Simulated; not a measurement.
# TaS2Pb, r2SCAN: a self-consistent calculation at fixed positions

Program: an electronic-structure code (development build), plane waves with its own PAW datasets. The cell is a known structure type with other elements put in, at an estimated volume. It was generated, and needn't be a real material.

## Input

Lengths are in Å, energies in eV and positions fractional. Keys for the starting density, mixing and convergence are left out.

```yaml
crystal:
  lattice:
    - [3.345269, 0.0, 0.0]
    - [-1.672634, 2.89709, 0.0]
    - [0.0, 0.0, 9.092518]
  atoms:
    - { symbol: Ta, position: [0.3333, 0.6667, 0.5] }
    - { symbol: S, position: [0.0, 0.0, 0.31] }
    - { symbol: S, position: [0.0, 0.0, 0.69] }
    - { symbol: Pb, position: [0.0, 0.0, 0.0] }
kpoints:
  mp_grid: { grid: [6, 6, 2], shift: [0.0, 0.0, 0.5] }
magnetization:
  spin_polarized: false
scf:
  occupations: { method: fermi_dirac, width: 0.0105 }
  lower_state_search: "off"
hamiltonian:
  pseudopotentials: { kind: paw }
  xc: r2scan
basis:
  ecutwfc: 500
```

## Result

- Free energy: -23680.3473 eV per cell, -5920.0868 eV per atom (its zero depends on the PAW datasets)
- Energy extrapolated to zero smearing: -23680.3449 eV per cell
- Valence electrons: 39
- k-points at the start of the run: 13
- Spin: not polarised

Electrons near each atom are the smooth valence density's integral over a sphere (radii in Å: Ta 1.40, S 1.32, Pb 1.40). The spheres may overlap, only waves up to 11 Å⁻¹ are summed, and the values aren't ionic charges.

| Atom | Electrons |
|---|---|
| Ta 1 | 11.03 |
| S 2 | 5.42 |
| S 3 | 5.42 |
| Pb 4 | 11.97 |

Long-wave Fourier components of the smooth valence density, as the integral over the cell of the density times exp(-iG·r), in electrons:

| h k l | d, Å | Re | Im |
|---|---|---|---|
| 0 0 1 | 9.092 | -3.10 | 0.00 |
| 0 0 2 | 4.546 | 13.4 | 0.00 |
| 0 0 3 | 3.031 | 5.98 | 0.00 |
| 0 1 0 | 2.897 | 8.95 | 5.38 |
| 1 0 0 | 2.897 | 8.95 | -5.38 |
| 1 -1 0 | 2.897 | 8.94 | 5.38 |
| 0 1 1 | 2.760 | 8.08 | -5.04 |
| 0 1 -1 | 2.760 | 8.08 | -5.04 |
| 1 0 1 | 2.760 | 8.08 | 5.04 |
| 1 0 -1 | 2.760 | 8.08 | 5.04 |
| 1 -1 1 | 2.760 | 8.08 | -5.03 |
| 1 -1 -1 | 2.760 | 8.08 | -5.03 |
| 0 1 2 | 2.443 | 0.96 | 4.21 |
| 0 1 -2 | 2.443 | 0.96 | 4.21 |

This state isn't known to be the ground state.
